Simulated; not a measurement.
# Cr4O6, PBE: a self-consistent calculation at fixed positions

Program: an electronic-structure code (development build), plane waves with its own PAW datasets. The cell is strained, with displaced atoms. It was generated, and needn't be a real material.

## Input

Lengths are in Å, energies in eV and positions fractional. Keys for the starting density, mixing and convergence are left out.

```yaml
crystal:
  lattice:
    - [5.4572687, 0.02665111, -0.02135659]
    - [3.15198802, 4.50800999, 0.00782416]
    - [3.12182362, 1.67160085, 4.14462816]
  atoms:
    - { symbol: Cr, position: [0.11042009, 0.09582348, 0.10007375] }
    - { symbol: Cr, position: [0.42875591, 0.39696927, 0.40098837] }
    - { symbol: Cr, position: [0.93186718, 0.8800187, 0.89114313] }
    - { symbol: Cr, position: [0.60079366, 0.58640335, 0.61691506] }
    - { symbol: O, position: [0.70897183, 0.78498394, 0.23374041] }
    - { symbol: O, position: [0.2087172, 0.68965988, 0.81645077] }
    - { symbol: O, position: [0.80214866, 0.25730593, 0.71109121] }
    - { symbol: O, position: [0.29054279, 0.21944937, 0.73419678] }
    - { symbol: O, position: [0.75761943, 0.29605714, 0.18599189] }
    - { symbol: O, position: [0.18058377, 0.74054905, 0.3314249] }
kpoints:
  mp_grid: { grid: [4, 4, 4], shift: [0.0, 0.0, 0.5] }
magnetization:
  spin_polarized: false
scf:
  occupations: { method: fermi_dirac }
  lower_state_search: "off"
hamiltonian:
  pseudopotentials: { kind: paw }
  xc: pbe
basis:
  ecutwfc: 420
```

## Result

- Free energy: -16889.9926 eV per cell, -1688.9993 eV per atom (its zero depends on the PAW datasets)
- Energy extrapolated to zero smearing: -16889.8799 eV per cell
- Valence electrons: 92
- k-points at the start of the run: 32
- Spin: not polarised

Electrons near each atom are the smooth valence density's integral over a sphere (radii in Å: Cr 1.40, O 0.95). The spheres may overlap, only waves up to 11 Å⁻¹ are summed, and the values aren't ionic charges.

| Atom | Electrons |
|---|---|
| Cr 1 | 17.76 |
| Cr 2 | 18.75 |
| Cr 3 | 19.47 |
| Cr 4 | 17.39 |
| O 5 | 6.21 |
| O 6 | 7.23 |
| O 7 | 6.43 |
| O 8 | 6.48 |
| O 9 | 6.49 |
| O 10 | 6.24 |

Long-wave Fourier components of the smooth valence density, as its integral over the cell times exp(-iG·r), in electrons:

| h k l | d, Å | Re | Im |
|---|---|---|---|
| 1 1 1 | 4.633 | -2.58 | -0.55 |
| 1 0 0 | 4.167 | 2.48 | -0.27 |
| 0 1 0 | 4.166 | -2.91 | 0.17 |
| 0 0 1 | 4.149 | 0.64 | 1.85 |
| 0 1 1 | 3.717 | 20.4 | -0.19 |
| 1 1 0 | 3.703 | 23.5 | 1.27 |
| 1 0 1 | 3.661 | 23.5 | 0.85 |
| 1 2 1 | 2.733 | -35.2 | -2.72 |
| 2 1 1 | 2.712 | -33.0 | 5.80 |
| 1 1 2 | 2.707 | -35.4 | 4.18 |
| 1 0 -1 | 2.526 | 24.5 | -2.18 |
| 1 -1 0 | 2.519 | 24.8 | -6.60 |
| 0 1 -1 | 2.508 | 24.3 | 2.82 |
| 1 2 2 | 2.355 | -0.85 | -2.10 |

This state isn't known to be the ground state.
